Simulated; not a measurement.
# Eu2Cl6, r2SCAN: a self-consistent calculation at fixed positions

Program: an electronic-structure code (development build), plane waves with its own PAW datasets. The cell is a known structure type with other elements put in, then strained and with its atoms displaced. It was generated, and needn't be a real material.

## Input

Lengths are in Å, energies in eV and positions fractional. Keys for the starting density, mixing and convergence are left out.

```yaml
crystal:
  lattice:
    - [3.52242, 6.114917, 0.002407]
    - [3.526828, -6.117471, 0.004728]
    - [2.323944, 0.000323, -6.134183]
  atoms:
    - { symbol: Eu, position: [0.162437, 0.833328, 0.009472] }
    - { symbol: Eu, position: [0.829409, 0.169055, 0.985297] }
    - { symbol: Cl, position: [0.212411, 0.201717, 0.777553] }
    - { symbol: Cl, position: [0.774695, 0.769697, 0.227492] }
    - { symbol: Cl, position: [0.434544, 0.057872, 0.248248] }
    - { symbol: Cl, position: [0.934921, 0.577091, 0.729098] }
    - { symbol: Cl, position: [0.570078, 0.932151, 0.766212] }
    - { symbol: Cl, position: [0.073755, 0.425402, 0.224052] }
kpoints:
  mp_grid: { grid: [3, 3, 3], shift: [0.0, 0.0, 0.5] }
magnetization:
  spin_polarized: false
scf:
  occupations: { method: gaussian, width: 0.0154 }
hamiltonian:
  pseudopotentials: { kind: paw }
  xc: r2scan
basis:
  ecutwfc: 500
```

## Result

- Free energy: -24066.5839 eV per cell, -3008.3230 eV per atom (its zero depends on the PAW datasets)
- Energy extrapolated to zero smearing: -24066.5839 eV per cell
- Valence electrons: 76
- k-points at the start of the run: 14
- Spin: not polarised

Electrons near each atom are the smooth valence density's integral over a sphere (radii in Å: Eu 1.40, Cl 1.28). The spheres may overlap, only waves up to 11 Å⁻¹ are summed, and the values aren't ionic charges.

| Atom | Electrons |
|---|---|
| Eu 1 | 14.61 |
| Eu 2 | 14.61 |
| Cl 3 | 6.27 |
| Cl 4 | 6.24 |
| Cl 5 | 6.24 |
| Cl 6 | 6.21 |
| Cl 7 | 6.25 |
| Cl 8 | 6.24 |

Long-wave Fourier components of the smooth valence density, as its integral over the cell times exp(-iG·r), in electrons:

| h k l | d, Å | Re | Im |
|---|---|---|---|
| 0 0 1 | 6.136 | 30.9 | 0.44 |
| 1 -1 0 | 6.116 | -17.7 | -0.56 |
| 0 1 0 | 5.807 | 16.5 | 0.56 |
| 1 0 0 | 5.803 | 16.1 | 0.35 |
| 0 1 1 | 5.079 | 16.9 | 0.25 |
| 1 0 1 | 5.078 | 12.8 | 0.54 |
| 1 -1 1 | 4.333 | -12.0 | 0.91 |
| 1 -1 -1 | 4.331 | -10.3 | 1.14 |
| 0 1 -1 | 3.684 | 9.08 | -1.40 |
| 1 0 -1 | 3.683 | 11.3 | -0.96 |
| 1 -2 0 | 3.469 | -20.7 | -0.95 |
| 2 -1 0 | 3.467 | -18.9 | -1.35 |
| 1 1 1 | 3.458 | 22.1 | 0.95 |
| 1 1 0 | 3.297 | -2.51 | -0.42 |

This state isn't known to be the ground state.
